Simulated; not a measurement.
# Ge2Cd2Ba, PBE: a self-consistent calculation at fixed positions

Program: an electronic-structure code (development build), plane waves with its own PAW datasets. The cell is strained, with displaced atoms. It was generated, and needn't be a real material.

## Input

Lengths are in Å, energies in eV and positions fractional. Keys for the starting density, mixing and convergence are left out.

```yaml
crystal:
  lattice:
    - [0.005765, 4.544677, -0.010778]
    - [4.689627, 0.005765, 0.07215]
    - [2.259475, 2.288399, -5.585043]
  atoms:
    - { symbol: Ge, position: [0.387982, 0.393125, 0.220046] }
    - { symbol: Ge, position: [0.621928, 0.60388, 0.763459] }
    - { symbol: Cd, position: [0.751571, 0.260268, 0.495101] }
    - { symbol: Cd, position: [0.234884, 0.765093, 0.489536] }
    - { symbol: Ba, position: [0.998355, 0.998141, 0.001059] }
kpoints:
  mp_grid: { grid: [4, 4, 3], shift: [0.0, 0.5, 0.0] }
magnetization:
  spin_polarized: false
scf:
  occupations: { method: fermi_dirac }
  lower_state_search: "off"
hamiltonian:
  pseudopotentials: { kind: paw }
  xc: pbe
basis:
  ecutwfc: 420
```

## Result

- Free energy: -31050.1234 eV per cell, -6210.0247 eV per atom (its zero depends on the PAW datasets)
- Energy extrapolated to zero smearing: -31050.1030 eV per cell
- Valence electrons: 78
- k-points at the start of the run: 24
- Spin: not polarised

Electrons near each atom are the smooth valence density's integral over a sphere (radii in Å: Ge 1.40, Cd 1.40, Ba 1.40). The spheres may overlap, only waves up to 11 Å⁻¹ are summed, and the values aren't ionic charges.

| Atom | Electrons |
|---|---|
| Ge 1 | 12.96 |
| Ge 2 | 12.97 |
| Cd 3 | 18.85 |
| Cd 4 | 18.82 |
| Ba 5 | 7.38 |

Long-wave Fourier components of the smooth valence density, as its integral over the cell times exp(-iG·r), in electrons:

| h k l | d, Å | Re | Im |
|---|---|---|---|
| 0 0 1 | 5.614 | -24.7 | -1.57 |
| 0 1 0 | 4.375 | -12.0 | -0.14 |
| 0 1 1 | 4.279 | -10.7 | -0.98 |
| 1 0 1 | 4.220 | -14.2 | -0.55 |
| 1 0 0 | 4.206 | -9.70 | 0.66 |
| 1 1 1 | 3.267 | -4.26 | 0.35 |
| 1 -1 0 | 3.259 | -4.07 | -4.28 |
| 0 1 -1 | 2.970 | 12.2 | -0.24 |
| 1 0 2 | 2.896 | 15.6 | 1.05 |
| 1 0 -1 | 2.882 | 12.9 | -0.83 |
| 0 1 2 | 2.881 | 13.8 | 1.26 |
| 1 -1 1 | 2.849 | 32.5 | 4.41 |
| 1 1 0 | 2.846 | 32.2 | -0.96 |
| 0 0 2 | 2.807 | 10.5 | 0.56 |

This state isn't known to be the ground state.
